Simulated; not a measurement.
# Os3Pd3Gd3, PBE: a self-consistent calculation at fixed positions

Program: an electronic-structure code (development build), plane waves with its own PAW datasets. The cell is a known structure type with other elements put in, at an estimated volume. It was generated, and needn't be a real material.

## Input

Lengths are in Å, energies in eV and positions fractional. Keys for the starting density, mixing and convergence are left out.

```yaml
crystal:
  lattice:
    - [3.577356, 6.196159, 0.0]
    - [-3.577356, 6.196159, 0.0]
    - [0.0, 0.0, 3.507338]
  atoms:
    - { symbol: Os, position: [0.245, 0.755, 0.0] }
    - { symbol: Os, position: [0.755, 0.0, 0.0] }
    - { symbol: Os, position: [0.0, 0.245, 0.0] }
    - { symbol: Pd, position: [0.0, 0.0, 0.5] }
    - { symbol: Pd, position: [0.3333, 0.3334, 0.0] }
    - { symbol: Pd, position: [0.6667, 0.6666, 0.0] }
    - { symbol: Gd, position: [0.585, 0.415, 0.5] }
    - { symbol: Gd, position: [0.415, 0.0, 0.5] }
    - { symbol: Gd, position: [0.0, 0.585, 0.5] }
kpoints:
  mp_grid: { grid: [3, 3, 5], shift: [0.0, 0.0, 0.5] }
magnetization:
  spin_polarized: false
scf:
  occupations: { method: fermi_dirac }
  lower_state_search: "off"
hamiltonian:
  pseudopotentials: { kind: paw }
  xc: pbe
basis:
  ecutwfc: 420
```

## Result

- Free energy: -83047.0279 eV per cell, -9227.4475 eV per atom (its zero depends on the PAW datasets)
- Energy extrapolated to zero smearing: -83045.9098 eV per cell
- Valence electrons: 156
- k-points at the start of the run: 12
- Spin: not polarised

Electrons near each atom are the smooth valence density's integral over a sphere (radii in Å: Os 1.40, Pd 1.40, Gd 1.40). The spheres may overlap, only waves up to 11 Å⁻¹ are summed, and the values aren't ionic charges.

| Atom | Electrons |
|---|---|
| Os 1 | 14.88 |
| Os 2 | 14.88 |
| Os 3 | 14.88 |
| Pd 4 | 18.07 |
| Pd 5 | 17.63 |
| Pd 6 | 17.63 |
| Gd 7 | 16.12 |
| Gd 8 | 16.12 |
| Gd 9 | 16.12 |

Long-wave Fourier components of the smooth valence density, as its integral over the cell times exp(-iG·r), in electrons:

| h k l | d, Å | Re | Im |
|---|---|---|---|
| 0 1 0 | 6.196 | 3.50 | 0.00 |
| 1 0 0 | 6.196 | 3.52 | 0.00 |
| 1 1 0 | 6.196 | 3.52 | 0.00 |
| 1 2 0 | 3.577 | 14.4 | -2.28 |
| 1 -1 0 | 3.577 | 14.4 | -2.28 |
| 2 1 0 | 3.577 | 14.4 | 2.28 |
| 0 0 1 | 3.507 | 8.82 | 0.00 |
| 0 2 0 | 3.098 | 11.8 | 0.00 |
| 2 0 0 | 3.098 | 11.8 | 0.00 |
| 2 2 0 | 3.098 | 11.8 | 0.00 |
| 0 1 1 | 3.052 | -6.07 | 0.00 |
| 0 1 -1 | 3.052 | -6.07 | 0.00 |
| 1 0 1 | 3.052 | -6.06 | 0.00 |
| 1 0 -1 | 3.052 | -6.06 | 0.00 |

This state isn't known to be the ground state.
